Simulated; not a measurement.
# K2Tb2S4, BLYP: a self-consistent calculation at fixed positions

Program: an electronic-structure code (development build), plane waves with its own PAW datasets. The cell is a known structure type with other elements put in, at an estimated volume. It was generated, and needn't be a real material.

## Input

Lengths are in Å, energies in eV and positions fractional. Keys for the starting density, mixing and convergence are left out.

```yaml
crystal:
  lattice:
    - [0.0, -7.06439, 0.0]
    - [-2.039314, 1.177395, 7.506094]
    - [4.078628, 0.0, 0.0]
  atoms:
    - { symbol: K, position: [0.25, 0.5, 0.75] }
    - { symbol: K, position: [0.75, 0.5, 0.25] }
    - { symbol: Tb, position: [0.0, 0.0, 0.0], spin: 6.0 }
    - { symbol: Tb, position: [0.5, 0.0, 0.5], spin: -6.0 }
    - { symbol: S, position: [0.13265, 0.7959, 0.39795] }
    - { symbol: S, position: [0.63265, 0.7959, 0.89795] }
    - { symbol: S, position: [0.36735, 0.2041, 0.10205] }
    - { symbol: S, position: [0.86735, 0.2041, 0.60205] }
kpoints:
  mp_grid: { grid: [3, 3, 5], shift: [0.0, 0.5, 0.5] }
magnetization:
  spin_polarized: true
scf:
  occupations: { method: gaussian, width: 0.0833 }
hamiltonian:
  pseudopotentials: { kind: paw }
  xc: blyp
basis:
  ecutwfc: 420
```

## Result

- Free energy: -26659.9008 eV per cell, -3332.4876 eV per atom (its zero depends on the PAW datasets)
- Energy extrapolated to zero smearing: -26659.9008 eV per cell
- Valence electrons: 80
- k-points at the start of the run: 23
- Spin: collinear
- Total spin moment of the cell: about 0.0 μB

Electrons near each atom are the smooth valence density's integral over a sphere (radii in Å: K 1.40, Tb 1.40, S 1.32). The spheres may overlap, only waves up to 11 Å⁻¹ are summed, and the values aren't ionic charges. The spin moments are the program's own, from other spheres that don't overlap.

| Atom | Electrons | Spin moment, μB |
|---|---|---|
| K 1 | 7.85 | 0.00 |
| K 2 | 7.85 | 0.00 |
| Tb 3 | 16.67 | 5.84 |
| Tb 4 | 16.67 | -5.84 |
| S 5 | 5.38 | 0.01 |
| S 6 | 5.38 | -0.01 |
| S 7 | 5.38 | -0.01 |
| S 8 | 5.38 | 0.01 |

Long-wave Fourier components of the smooth valence density, as its integral over the cell times exp(-iG·r), in electrons:

| h k l | d, Å | Re | Im |
|---|---|---|---|
| 0 1 0 | 7.506 | 24.4 | 0.00 |
| 0 2 0 | 3.753 | 26.1 | 0.00 |
| 2 0 0 | 3.490 | 12.7 | 0.00 |
| 1 0 -1 | 3.490 | 12.7 | 0.00 |
| 1 -1 1 | 3.490 | 12.7 | 0.00 |
| 1 0 1 | 3.370 | 23.4 | 0.00 |
| 1 1 -1 | 3.370 | 23.4 | 0.00 |
| 2 -1 0 | 3.370 | 23.4 | 0.00 |
| 2 1 0 | 2.992 | 43.2 | 0.00 |
| 1 -2 1 | 2.992 | 43.2 | 0.00 |
| 1 -1 -1 | 2.992 | 43.2 | 0.00 |
| 1 1 1 | 2.779 | 7.94 | 0.00 |
| 1 2 -1 | 2.779 | 7.94 | 0.00 |
| 2 -2 0 | 2.779 | 7.94 | 0.00 |

This state isn't known to be the ground state. An open f shell has many self-consistent states, and a run often ends in a higher one.
